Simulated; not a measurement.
# IBi2O4Yb, PBE +U: a self-consistent calculation at fixed positions

Program: an electronic-structure code (development build), plane waves with its own PAW datasets. The cell is a known structure type with other elements put in, at an estimated volume. It was generated, and needn't be a real material.

## Input

Lengths are in Å, energies in eV and positions fractional. Keys for the starting density, mixing and convergence are left out.

```yaml
crystal:
  lattice:
    - [3.989898, 0.0, 0.0]
    - [0.0, 3.989898, 0.0]
    - [0.0, 0.0, 9.232718]
  atoms:
    - { symbol: I, position: [0.0, 0.0, 0.5] }
    - { symbol: Bi, position: [0.5, 0.5, 0.7194] }
    - { symbol: Bi, position: [0.5, 0.5, 0.2806] }
    - { symbol: O, position: [0.5, 0.0, 0.847] }
    - { symbol: O, position: [0.0, 0.5, 0.847] }
    - { symbol: O, position: [0.5, 0.0, 0.153] }
    - { symbol: O, position: [0.0, 0.5, 0.153] }
    - { symbol: Yb, position: [0.0, 0.0, 0.0], spin: 1.0 }
kpoints:
  mp_grid: { grid: [5, 5, 2], shift: [0.0, 0.0, 0.5] }
magnetization:
  spin_polarized: true
scf:
  occupations: { method: fermi_dirac }
hamiltonian:
  pseudopotentials: { kind: paw }
  xc: pbe
  hubbard:
    sites: [{ species: Yb, l: f, u_eff: 4.58 }]
    projectors: all-electron-ortho-atomic
basis:
  ecutwfc: 420
```

## Result

- Free energy: -48373.6665 eV per cell, -6046.7083 eV per atom (its zero depends on the PAW datasets)
- Energy extrapolated to zero smearing: -48373.6626 eV per cell
- Valence electrons: 95
- k-points at the start of the run: 6
- Spin: collinear
- Total spin moment of the cell: about 1.0 μB

Electrons near each atom are the smooth valence density's integral over a sphere (radii in Å: I 1.40, Bi 1.40, O 0.95, Yb 1.40). The spheres may overlap, only waves up to 11 Å⁻¹ are summed, and the values aren't ionic charges. The spin moments are the program's own, from other spheres that don't overlap.

| Atom | Electrons | Spin moment, μB |
|---|---|---|
| I 1 | 15.15 | 0.00 |
| Bi 2 | 12.64 | 0.00 |
| Bi 3 | 12.64 | 0.00 |
| O 4 | 5.62 | 0.02 |
| O 5 | 5.62 | 0.02 |
| O 6 | 5.62 | 0.02 |
| O 7 | 5.62 | 0.02 |
| Yb 8 | 21.79 | 0.90 |

Eigenvalues of the Hubbard occupation matrices (spin up; spin down):

- Yb 8 4f: 1.00 1.00 1.00 1.00 1.00 1.00 1.00; 0.12 1.00 1.00 1.00 1.00 1.00 1.00

Long-wave Fourier components of the smooth valence density, as its integral over the cell times exp(-iG·r), in electrons:

| h k l | d, Å | Re | Im |
|---|---|---|---|
| 0 0 1 | 9.233 | 15.0 | 0.00 |
| 0 0 2 | 4.616 | 5.39 | 0.00 |
| 0 1 0 | 3.990 | 11.3 | 0.00 |
| 1 0 0 | 3.990 | 11.3 | 0.00 |
| 0 1 1 | 3.663 | 9.96 | 0.00 |
| 0 1 -1 | 3.663 | 9.96 | 0.00 |
| 1 0 1 | 3.663 | 9.96 | 0.00 |
| 1 0 -1 | 3.663 | 9.96 | 0.00 |
| 0 0 3 | 3.078 | -2.78 | 0.00 |
| 0 1 2 | 3.019 | 41.1 | 0.00 |
| 0 1 -2 | 3.019 | 41.1 | 0.00 |
| 1 0 2 | 3.019 | 41.1 | 0.00 |
| 1 0 -2 | 3.019 | 41.1 | 0.00 |
| 1 1 0 | 2.821 | 22.5 | 0.00 |

This state isn't known to be the ground state.
